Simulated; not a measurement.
# Ti4Ge4Sm4, PBE: a self-consistent calculation at fixed positions

Program: an electronic-structure code (development build), plane waves with its own PAW datasets. The cell matches entry 1521590 of the Crystallography Open Database, at 1.004 times its volume per atom.

## Input

Lengths are in Å, energies in eV and positions fractional. Keys for the starting density, mixing and convergence are left out.

```yaml
crystal:
  lattice:
    - [0.0, 0.0, 15.52149185]
    - [-4.08412884, 4.08412884, 0.0]
    - [2.04206442, 2.04206442, -7.76074593]
  atoms:
    - { symbol: Ti, position: [0.25, 0.25, 0.5], spin: 1.0 }
    - { symbol: Ti, position: [0.75, 0.75, 0.5], spin: 1.0 }
    - { symbol: Ti, position: [0.25, 0.75, 0.5], spin: 1.0 }
    - { symbol: Ti, position: [0.75, 0.25, 0.5], spin: 1.0 }
    - { symbol: Ge, position: [0.134, 0.0, 0.0], spin: 0.0 }
    - { symbol: Ge, position: [0.634, 0.5, 0.0], spin: 0.0 }
    - { symbol: Ge, position: [0.366, 0.5, 0.0], spin: 0.0 }
    - { symbol: Ge, position: [0.866, 0.0, 0.0], spin: 0.0 }
    - { symbol: Sm, position: [0.323, 0.0, 0.0], spin: 5.0 }
    - { symbol: Sm, position: [0.823, 0.5, 0.0], spin: 5.0 }
    - { symbol: Sm, position: [0.177, 0.5, 0.0], spin: 5.0 }
    - { symbol: Sm, position: [0.677, 0.0, 0.0], spin: 5.0 }
kpoints:
  mp_grid: { grid: [4, 3, 6], shift: [0.0, 0.5, 0.5] }
magnetization:
  spin_polarized: true
scf:
  occupations: { method: fermi_dirac }
hamiltonian:
  pseudopotentials: { kind: paw }
  xc: pbe
basis:
  ecutwfc: 420
```

## Result

- Free energy: -60162.5146 eV per cell, -5013.5429 eV per atom (its zero depends on the PAW datasets)
- Energy extrapolated to zero smearing: -60161.9448 eV per cell
- Valence electrons: 168
- k-points at the start of the run: 24
- Spin: collinear
- Total spin moment of the cell: about 27.6 μB

Electrons near each atom are the smooth valence density's integral over a sphere (radii in Å: Ti 1.40, Ge 1.40, Sm 1.40). The spheres may overlap, only waves up to 11 Å⁻¹ are summed, and the values aren't ionic charges. The spin moments are the program's own, from other spheres that don't overlap.

| Atom | Electrons | Spin moment, μB |
|---|---|---|
| Ti 1 | 10.74 | 0.74 |
| Ti 2 | 10.74 | 0.74 |
| Ti 3 | 10.74 | 0.74 |
| Ti 4 | 10.74 | 0.74 |
| Ge 5 | 13.13 | -0.06 |
| Ge 6 | 13.13 | -0.06 |
| Ge 7 | 13.13 | -0.06 |
| Ge 8 | 13.13 | -0.06 |
| Sm 9 | 13.81 | 5.55 |
| Sm 10 | 13.81 | 5.55 |
| Sm 11 | 13.81 | 5.55 |
| Sm 12 | 13.81 | 5.55 |

Long-wave Fourier components of the smooth valence density, as its integral over the cell times exp(-iG·r), in electrons:

| h k l | d, Å | Re | Im |
|---|---|---|---|
| 2 0 -1 | 7.761 | 3.19 | 0.00 |
| 1 1 -1 | 3.950 | 10.3 | 0.00 |
| 1 -1 -1 | 3.950 | 10.3 | 0.00 |
| 1 1 0 | 3.950 | 10.3 | 0.00 |
| 1 -1 0 | 3.950 | 10.3 | 0.00 |
| 4 0 -2 | 3.880 | -19.9 | 0.00 |
| 3 1 -2 | 3.206 | 3.28 | 0.00 |
| 3 -1 -2 | 3.206 | 3.28 | 0.00 |
| 3 1 -1 | 3.206 | 3.27 | 0.00 |
| 3 -1 -1 | 3.206 | 3.27 | 0.00 |
| 0 0 1 | 2.888 | 43.5 | 0.00 |
| 0 2 0 | 2.888 | 43.5 | 0.00 |
| 2 0 -2 | 2.707 | -49.8 | 0.00 |
| 2 2 -1 | 2.707 | -49.7 | 0.00 |

This state isn't known to be the ground state. An open f shell has many self-consistent states, and a run often ends in a higher one.
